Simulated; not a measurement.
# LuS, r2SCAN: a self-consistent calculation at fixed positions

Program: an electronic-structure code (development build), plane waves with its own PAW datasets. The cell is a known structure type with other elements put in, at an estimated volume. It was generated, and needn't be a real material.

## Input

Lengths are in Å, energies in eV and positions fractional. Keys for the starting density, mixing and convergence are left out.

```yaml
crystal:
  lattice:
    - [0.0, 2.666852, 2.666852]
    - [2.666852, 0.0, 2.666852]
    - [2.666852, 2.666852, 0.0]
  atoms:
    - { symbol: Lu, position: [0.0, 0.0, 0.0] }
    - { symbol: S, position: [0.5, 0.5, 0.5] }
kpoints:
  mp_grid: { grid: [6, 6, 6], shift: [0.0, 0.0, 0.0] }
magnetization:
  spin_polarized: false
scf:
  occupations: { method: gaussian, width: 0.0452 }
  lower_state_search: "off"
hamiltonian:
  pseudopotentials: { kind: paw }
  xc: r2scan
basis:
  ecutwfc: 500
```

## Result

- Free energy: -15653.6985 eV per cell, -7826.8492 eV per atom (its zero depends on the PAW datasets)
- Energy extrapolated to zero smearing: -15653.6981 eV per cell
- Valence electrons: 31
- k-points at the start of the run: 16
- Spin: not polarised

Electrons near each atom are the smooth valence density's integral over a sphere (radii in Å: Lu 1.40, S 1.32). The spheres may overlap, only waves up to 11 Å⁻¹ are summed, and the values aren't ionic charges.

| Atom | Electrons |
|---|---|
| Lu 1 | 23.05 |
| S 2 | 5.65 |

Long-wave Fourier components of the smooth valence density, as its integral over the cell times exp(-iG·r), in electrons:

| h k l | d, Å | Re | Im |
|---|---|---|---|
| 0 0 1 | 3.079 | 14.7 | 0.00 |
| 0 1 0 | 3.079 | 14.7 | 0.00 |
| 1 0 0 | 3.079 | 14.7 | 0.00 |
| 1 1 1 | 3.079 | 14.7 | 0.00 |
| 0 1 1 | 2.667 | 18.1 | 0.00 |
| 1 0 1 | 2.667 | 18.1 | 0.00 |
| 1 1 0 | 2.667 | 18.1 | 0.00 |
| 0 1 -1 | 1.886 | 12.4 | 0.00 |
| 1 0 -1 | 1.886 | 12.4 | 0.00 |
| 1 1 2 | 1.886 | 12.4 | 0.00 |
| 1 2 1 | 1.886 | 12.4 | 0.00 |
| 1 -1 0 | 1.886 | 12.4 | 0.00 |
| 2 1 1 | 1.886 | 12.4 | 0.00 |
| 0 1 2 | 1.608 | 9.51 | 0.00 |

This state isn't known to be the ground state.
